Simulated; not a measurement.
# P4Tl2In4, HSE06: a self-consistent calculation at fixed positions

Program: an electronic-structure code (development build), plane waves with its own PAW datasets. The cell is a crystal's, with a point defect. It was generated, and needn't be a real material.

## Input

Lengths are in Å, energies in eV and positions fractional. Keys for the starting density, mixing and convergence are left out.

```yaml
crystal:
  lattice:
    - [2.086028, 3.596759, -0.001361]
    - [-2.038286, 3.569195, -0.009726]
    - [0.036388, -0.027845, 18.0408]
  atoms:
    - { symbol: P, position: [0.006376, 0.027403, 0.502727] }
    - { symbol: Tl, position: [9.6e-05, 0.967817, 0.005516] }
    - { symbol: In, position: [0.654288, 0.648071, 0.324492] }
    - { symbol: In, position: [0.38424, 0.303377, 0.832621] }
    - { symbol: In, position: [0.680376, 0.63439, 0.1678] }
    - { symbol: In, position: [0.330438, 0.301885, 0.668847] }
    - { symbol: P, position: [0.291929, 0.313685, 0.393579] }
    - { symbol: Tl, position: [0.69621, 0.633426, 0.893089] }
    - { symbol: P, position: [0.327573, 0.35377, 0.109576] }
    - { symbol: P, position: [0.606775, 0.733675, 0.604971] }
kpoints:
  mp_grid: { grid: [3, 3, 1], shift: [0, 0, 0] }
magnetization:
  spin_polarized: false
scf:
  occupations: { method: fermi_dirac, width: 0.0762 }
hamiltonian:
  pseudopotentials: { kind: paw }
  xc: hse06
basis:
  ecutwfc: 420
```

## Result

The hybrid ran on the mesh above. Its free energy and density were then corrected to a 5×5×1 mesh, by adding the change that a PBE run showed between the two meshes.

- Free energy: -48321.9432 eV per cell, -4832.1943 eV per atom (its zero depends on the PAW datasets)
- Valence electrons: 98
- k-points at the start of the run: 5
- Spin: not polarised

Electrons near each atom are the smooth valence density's integral over a sphere (radii in Å: P 1.39, Tl 1.40, In 1.40). The spheres may overlap, only waves up to 11 Å⁻¹ are summed, and the values aren't ionic charges.

| Atom | Electrons |
|---|---|
| P 1 | 3.73 |
| Tl 2 | 11.25 |
| In 3 | 11.42 |
| In 4 | 11.65 |
| In 5 | 11.50 |
| In 6 | 11.49 |
| P 7 | 4.23 |
| Tl 8 | 11.56 |
| P 9 | 4.47 |
| P 10 | 4.35 |

Long-wave Fourier components of the smooth valence density, as its integral over the cell times exp(-iG·r), in electrons:

| h k l | d, Å | Re | Im |
|---|---|---|---|
| 0 0 1 | 18.041 | 14.6 | 4.16 |
| 0 0 2 | 9.020 | -3.66 | 5.79 |
| 0 0 3 | 6.013 | 3.42 | 6.91 |
| 0 0 4 | 4.510 | -21.6 | 0.80 |
| 0 0 5 | 3.608 | -1.71 | -3.35 |
| 1 0 0 | 3.595 | -15.3 | 6.16 |
| 1 1 0 | 3.583 | -13.4 | -6.05 |
| 0 1 0 | 3.554 | -14.4 | 2.60 |
| 1 0 1 | 3.527 | 20.1 | 2.81 |
| 1 0 -1 | 3.524 | -12.0 | 10.1 |
| 1 1 -1 | 3.516 | 23.6 | 3.33 |
| 1 1 1 | 3.512 | -13.3 | -4.66 |
| 0 1 -1 | 3.490 | -17.3 | 2.49 |
| 0 1 1 | 3.483 | 18.7 | 7.39 |

This state isn't known to be the ground state.
